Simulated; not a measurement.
# La2Br3, a composed functional: a self-consistent calculation at fixed positions

Program: an electronic-structure code (development build), plane waves with its own PAW datasets. The cell is a known structure type with other elements put in, at an estimated volume, with no exact symmetry. It was generated, and needn't be a real material.

## Input

Lengths are in Å, energies in eV and positions fractional. Keys for the starting density, mixing and convergence are left out.

```yaml
crystal:
  lattice:
    - [4.91290913, 0.00302458, -0.00468393]
    - [-2.45383504, 4.24273148, -0.00260899]
    - [-0.00729493, -0.00890308, 7.65890264]
  atoms:
    - { symbol: La, position: [0.337974, 0.65214, 0.250896] }
    - { symbol: La, position: [0.684533, 0.33415, 0.751175] }
    - { symbol: Br, position: [0.249029, 0.257023, 0.997444] }
    - { symbol: Br, position: [0.738492, 0.98728, 0.003128] }
    - { symbol: Br, position: [0.985507, 0.741046, 0.999814] }
kpoints:
  mp_grid: { grid: [4, 4, 3], shift: [0.0, 0.0, 0.0] }
magnetization:
  spin_polarized: false
scf:
  occupations: { method: fermi_dirac }
  lower_state_search: "off"
hamiltonian:
  pseudopotentials: { kind: paw }
  xc: { exchange: r2scan, correlation: pbe }
basis:
  ecutwfc: 500
```

## Result

- Free energy: -20896.8272 eV per cell, -4179.3654 eV per atom (its zero depends on the PAW datasets)
- Energy extrapolated to zero smearing: -20896.7515 eV per cell
- Valence electrons: 43
- k-points at the start of the run: 26
- Spin: not polarised

Electrons near each atom are the smooth valence density's integral over a sphere (radii in Å: La 1.40, Br 1.40). The spheres may overlap, only waves up to 11 Å⁻¹ are summed, and the values aren't ionic charges.

| Atom | Electrons |
|---|---|
| La 1 | 8.33 |
| La 2 | 8.33 |
| Br 3 | 7.02 |
| Br 4 | 7.14 |
| Br 5 | 7.10 |

Long-wave Fourier components of the smooth valence density, as its integral over the cell times exp(-iG·r), in electrons:

| h k l | d, Å | Re | Im |
|---|---|---|---|
| 0 0 1 | 7.659 | 18.3 | -0.02 |
| 1 0 0 | 4.254 | -1.68 | 0.79 |
| 1 -1 0 | 4.250 | -1.52 | 0.92 |
| 0 1 0 | 4.244 | -2.80 | 0.06 |
| 0 0 2 | 3.829 | 1.20 | 0.12 |
| 1 0 -1 | 3.724 | 12.8 | -0.30 |
| 1 -1 -1 | 3.717 | -5.69 | 1.17 |
| 0 1 -1 | 3.716 | -5.95 | -0.08 |
| 1 -1 1 | 3.715 | 13.1 | -0.85 |
| 1 0 1 | 3.715 | -6.10 | 1.10 |
| 0 1 1 | 3.709 | 12.3 | 0.53 |
| 1 0 -2 | 2.850 | 5.76 | -0.05 |
| 0 1 -2 | 2.846 | 5.90 | 0.53 |
| 1 -1 -2 | 2.845 | 5.89 | -0.31 |

This state isn't known to be the ground state.
